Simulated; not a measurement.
# Cd6Sb6Au6La4Si8Al4, a composed functional: a self-consistent calculation at fixed positions

Program: an electronic-structure code (development build), plane waves with its own PAW datasets. The cell is a stack of two films. It was generated, and needn't be a real material.

## Input

Lengths are in Å, energies in eV and positions fractional. Keys for the starting density, mixing and convergence are left out.

```yaml
crystal:
  lattice:
    - [4.32022, -0.033136, -0.037466]
    - [2.131412, 3.639229, -0.015669]
    - [-0.392852, 0.037093, 45.492266]
  atoms:
    - { symbol: Cd, position: [0.274977, 0.063712, 0.063754] }
    - { symbol: Cd, position: [0.607446, 0.39512, 0.146749] }
    - { symbol: Cd, position: [0.93944, 0.730506, 0.232345] }
    - { symbol: Cd, position: [0.282114, 0.04918, 0.316221] }
    - { symbol: Cd, position: [0.60937, 0.396758, 0.399545] }
    - { symbol: Cd, position: [0.936242, 0.749908, 0.481998] }
    - { symbol: Sb, position: [0.635285, 0.378963, 0.020684] }
    - { symbol: Sb, position: [0.944239, 0.73146, 0.106739] }
    - { symbol: Sb, position: [0.293557, 0.048099, 0.188613] }
    - { symbol: Sb, position: [0.617252, 0.381147, 0.273952] }
    - { symbol: Sb, position: [0.960724, 0.693407, 0.358203] }
    - { symbol: Sb, position: [0.262226, 0.047833, 0.442703] }
    - { symbol: Au, position: [0.954683, 0.733694, 0.04286] }
    - { symbol: Au, position: [0.241291, 0.070494, 0.125815] }
    - { symbol: Au, position: [0.600819, 0.393544, 0.213099] }
    - { symbol: Au, position: [0.944523, 0.732765, 0.293324] }
    - { symbol: Au, position: [0.281436, 0.054129, 0.378636] }
    - { symbol: Au, position: [0.624251, 0.402669, 0.463456] }
    - { symbol: La, position: [0.091926, 0.362219, 0.681176] }
    - { symbol: La, position: [0.116027, 0.331775, 0.923624] }
    - { symbol: La, position: [0.095757, 0.379448, 0.590325] }
    - { symbol: La, position: [0.113131, 0.359372, 0.831536] }
    - { symbol: Si, position: [0.444355, 0.677729, 0.633793] }
    - { symbol: Si, position: [0.425699, 0.697648, 0.874925] }
    - { symbol: Si, position: [0.76416, 0.04139, 0.63861] }
    - { symbol: Si, position: [0.762451, 0.040306, 0.877283] }
    - { symbol: Si, position: [0.436696, 0.689683, 0.721432] }
    - { symbol: Si, position: [0.433536, 0.686814, 0.963362] }
    - { symbol: Si, position: [0.753954, 0.043712, 0.548738] }
    - { symbol: Si, position: [0.772023, 0.028612, 0.787661] }
    - { symbol: Al, position: [0.438179, 0.696009, 0.537532] }
    - { symbol: Al, position: [0.433922, 0.679833, 0.777423] }
    - { symbol: Al, position: [0.75951, 0.040294, 0.736019] }
    - { symbol: Al, position: [0.76575, 0.027989, 0.977002] }
kpoints:
  mp_grid: { grid: [5, 5, 1], shift: [0.0, 0.0, 0.5] }
magnetization:
  spin_polarized: false
scf:
  occupations: { method: cold, width: 0.2519 }
  lower_state_search: "off"
hamiltonian:
  pseudopotentials: { kind: paw }
  xc:
    exchange: { pbe: { weight: 1.0, kappa: 0.606, mu: 0.2631 } }
    correlation: { pbe: { weight: 1.0, beta: 0.0775 } }
basis:
  ecutwfc: 420
```

## Result

- Free energy: -200322.6423 eV per cell, -5891.8424 eV per atom (its zero depends on the PAW datasets)
- Energy extrapolated to zero smearing: -200322.6410 eV per cell
- Valence electrons: 412
- k-points at the start of the run: 13
- Spin: not polarised

Electrons near each atom are the smooth valence density's integral over a sphere (radii in Å: Cd 1.40, Sb 1.40, Au 1.40, La 1.40, Si 1.40, Al 1.40). The spheres may overlap, only waves up to 11 Å⁻¹ are summed, and the values aren't ionic charges.

| Atom | Electrons |
|---|---|
| Cd 1 | 18.97 |
| Cd 2 | 18.99 |
| Cd 3 | 19.02 |
| Cd 4 | 18.95 |
| Cd 5 | 18.98 |
| Cd 6 | 18.96 |
| Sb 7 | 13.42 |
| Sb 8 | 13.37 |
| Sb 9 | 13.25 |
| Sb 10 | 13.35 |
| Sb 11 | 13.32 |
| Sb 12 | 13.31 |
| Au 13 | 18.20 |
| Au 14 | 18.30 |
| Au 15 | 18.22 |
| Au 16 | 18.25 |
| Au 17 | 18.26 |
| Au 18 | 18.23 |
| La 19 | 8.26 |
| La 20 | 8.25 |
| La 21 | 8.25 |
| La 22 | 8.25 |
| Si 23 | 3.42 |
| Si 24 | 3.40 |
| Si 25 | 3.42 |
| Si 26 | 3.40 |
| Si 27 | 3.48 |
| Si 28 | 3.41 |
| Si 29 | 3.35 |
| Si 30 | 3.56 |
| Al 31 | 2.03 |
| Al 32 | 2.19 |
| Al 33 | 2.23 |
| Al 34 | 2.33 |

Long-wave Fourier components of the smooth valence density, as its integral over the cell times exp(-iG·r), in electrons:

| h k l | d, Å | Re | Im |
|---|---|---|---|
| 0 0 1 | 45.487 | -3.82 | -146 |
| 0 0 2 | 22.744 | -0.69 | 0.41 |
| 0 0 3 | 15.162 | -2.50 | -45.9 |
| 0 0 4 | 11.372 | -10.3 | 1.84 |
| 0 0 5 | 9.097 | -7.80 | -43.7 |
| 0 0 6 | 7.581 | -1.28 | 3.13 |
| 0 0 7 | 6.498 | -4.96 | -25.1 |
| 0 0 8 | 5.686 | -2.33 | 4.98 |
| 0 0 9 | 5.054 | -12.6 | -48.0 |
| 0 0 10 | 4.549 | 2.42 | -1.00 |
| 0 0 11 | 4.135 | -34.0 | -72.7 |
| 0 0 12 | 3.791 | -70.3 | 43.0 |
| 1 0 0 | 3.744 | 13.7 | -7.23 |
| 1 0 -1 | 3.736 | 1.15 | -15.7 |

This state isn't known to be the ground state.
